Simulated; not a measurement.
# O8Ga2P2, PBE: a self-consistent calculation at fixed positions

Program: an electronic-structure code (development build), plane waves with its own PAW datasets. The cell is a slab in vacuum. It was generated, and needn't be a real material.

## Input

Lengths are in Å, energies in eV and positions fractional. Keys for the starting density, mixing and convergence are left out.

```yaml
crystal:
  lattice:
    - [6.7477, 0.0, 0.0]
    - [0.071501, 5.014612, 0.0]
    - [0.0, 0.0, 15.922484]
  atoms:
    - { symbol: O, position: [0.799368, 0.206122, 0.209996] }
    - { symbol: O, position: [0.308411, 0.763857, 0.10181] }
    - { symbol: O, position: [0.174601, 0.152468, 0.227137] }
    - { symbol: O, position: [0.684285, 0.817508, 0.084035] }
    - { symbol: O, position: [0.019951, 0.58447, 0.239313] }
    - { symbol: O, position: [0.524482, 0.378523, 0.072432] }
    - { symbol: O, position: [0.967024, 0.267843, 0.035711] }
    - { symbol: O, position: [0.452812, 0.695815, 0.27276] }
    - { symbol: Ga, position: [0.749287, 0.171523, 0.097751] }
    - { symbol: Ga, position: [0.234236, 0.794258, 0.210468] }
    - { symbol: P, position: [0.983989, 0.293457, 0.255231] }
    - { symbol: P, position: [0.501448, 0.673363, 0.057024] }
kpoints:
  mp_grid: { grid: [3, 4, 1], shift: [0.5, 0.5, 0.0] }
magnetization:
  spin_polarized: false
scf:
  occupations: { method: fermi_dirac }
  lower_state_search: "off"
hamiltonian:
  pseudopotentials: { kind: paw }
  xc: pbe
basis:
  ecutwfc: 420
```

## Result

- Free energy: -13610.5791 eV per cell, -1134.2149 eV per atom (its zero depends on the PAW datasets)
- Energy extrapolated to zero smearing: -13610.4088 eV per cell
- Valence electrons: 84
- k-points at the start of the run: 6
- Spin: not polarised

Electrons near each atom are the smooth valence density's integral over a sphere (radii in Å: O 0.95, Ga 1.40, P 1.39). The spheres may overlap, only waves up to 11 Å⁻¹ are summed, and the values aren't ionic charges.

| Atom | Electrons |
|---|---|
| O 1 | 5.92 |
| O 2 | 5.89 |
| O 3 | 5.89 |
| O 4 | 5.92 |
| O 5 | 5.92 |
| O 6 | 5.91 |
| O 7 | 5.41 |
| O 8 | 5.41 |
| Ga 9 | 13.21 |
| Ga 10 | 13.26 |
| P 11 | 8.59 |
| P 12 | 8.51 |

Long-wave Fourier components of the smooth valence density, as its integral over the cell times exp(-iG·r), in electrons:

| h k l | d, Å | Re | Im |
|---|---|---|---|
| 0 0 1 | 15.922 | 40.7 | -60.0 |
| 0 0 2 | 7.961 | -16.1 | -40.6 |
| 1 0 0 | 6.747 | 1.25 | 0.35 |
| 1 0 1 | 6.212 | -10.3 | 5.38 |
| 1 0 -1 | 6.212 | 1.83 | 13.6 |
| 0 0 3 | 5.308 | -9.78 | -2.17 |
| 1 0 2 | 5.147 | -3.39 | 21.5 |
| 1 0 -2 | 5.147 | -17.8 | 14.0 |
| 0 1 0 | 5.015 | 1.99 | 0.01 |
| 0 1 1 | 4.783 | 6.40 | -7.25 |
| 0 1 -1 | 4.783 | -1.37 | -3.23 |
| 0 1 2 | 4.243 | -3.50 | -15.1 |
| 0 1 -2 | 4.243 | 2.17 | -3.85 |
| 1 0 3 | 4.171 | 18.1 | 19.9 |

This state isn't known to be the ground state.
